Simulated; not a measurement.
# Ca2O10RbTa3, LDA: a self-consistent calculation at fixed positions

Program: an electronic-structure code (development build), plane waves with its own PAW datasets. The cell matches entry 1522042 of the Crystallography Open Database, at 1.023 times its volume per atom.

## Input

Lengths are in Å, energies in eV and positions fractional. Keys for the starting density, mixing and convergence are left out.

```yaml
crystal:
  lattice:
    - [3.88701, 0.0, 0.0]
    - [0.0, 3.88701, 0.0]
    - [0.0, 0.0, 15.159873]
  atoms:
    - { symbol: Ca, position: [0.5, 0.5, 0.146] }
    - { symbol: Ca, position: [0.5, 0.5, 0.854] }
    - { symbol: O, position: [0.0, 0.0, 0.404] }
    - { symbol: O, position: [0.0, 0.0, 0.596] }
    - { symbol: O, position: [0.0, 0.5, 0.264] }
    - { symbol: O, position: [0.5, 0.0, 0.264] }
    - { symbol: O, position: [0.0, 0.5, 0.736] }
    - { symbol: O, position: [0.5, 0.0, 0.736] }
    - { symbol: O, position: [0.0, 0.5, 0.0] }
    - { symbol: O, position: [0.5, 0.0, 0.0] }
    - { symbol: O, position: [0.0, 0.0, 0.122] }
    - { symbol: O, position: [0.0, 0.0, 0.878] }
    - { symbol: Rb, position: [0.5, 0.5, 0.5] }
    - { symbol: Ta, position: [0.0, 0.0, 0.0] }
    - { symbol: Ta, position: [0.0, 0.0, 0.2835] }
    - { symbol: Ta, position: [0.0, 0.0, 0.7165] }
kpoints:
  mp_grid: { grid: [5, 5, 2], shift: [0.0, 0.0, 0.0] }
magnetization:
  spin_polarized: false
scf:
  occupations: { method: fermi_dirac }
  lower_state_search: "off"
hamiltonian:
  pseudopotentials: { kind: paw }
  xc: lda
basis:
  ecutwfc: 420
```

## Result

- Free energy: -41337.2737 eV per cell, -2583.5796 eV per atom (its zero depends on the PAW datasets)
- Energy extrapolated to zero smearing: -41337.2737 eV per cell
- Valence electrons: 128
- k-points at the start of the run: 12
- Spin: not polarised

Electrons near each atom are the smooth valence density's integral over a sphere (radii in Å: Ca 1.40, O 0.95, Rb 1.40, Ta 1.40). The spheres may overlap, only waves up to 11 Å⁻¹ are summed, and the values aren't ionic charges.

| Atom | Electrons |
|---|---|
| Ca 1 | 8.33 |
| Ca 2 | 8.33 |
| O 3 | 5.64 |
| O 4 | 5.64 |
| O 5 | 5.78 |
| O 6 | 5.78 |
| O 7 | 5.78 |
| O 8 | 5.78 |
| O 9 | 5.81 |
| O 10 | 5.81 |
| O 11 | 5.75 |
| O 12 | 5.75 |
| Rb 13 | 7.43 |
| Ta 14 | 12.71 |
| Ta 15 | 12.13 |
| Ta 16 | 12.13 |

Long-wave Fourier components of the smooth valence density, as its integral over the cell times exp(-iG·r), in electrons:

| h k l | d, Å | Re | Im |
|---|---|---|---|
| 0 0 1 | 15.160 | 18.9 | 0.00 |
| 0 0 2 | 7.580 | -12.8 | 0.00 |
| 0 0 3 | 5.053 | 12.4 | 0.00 |
| 0 1 0 | 3.887 | 26.4 | 0.00 |
| 1 0 0 | 3.887 | 26.4 | 0.00 |
| 0 0 4 | 3.790 | 24.1 | 0.00 |
| 0 1 1 | 3.765 | 0.96 | 0.00 |
| 0 1 -1 | 3.765 | 0.96 | 0.00 |
| 1 0 1 | 3.765 | 0.96 | 0.00 |
| 1 0 -1 | 3.765 | 0.96 | 0.00 |
| 0 1 2 | 3.459 | -3.86 | 0.00 |
| 0 1 -2 | 3.459 | -3.86 | 0.00 |
| 1 0 2 | 3.459 | -3.86 | 0.00 |
| 1 0 -2 | 3.459 | -3.86 | 0.00 |

This state isn't known to be the ground state.
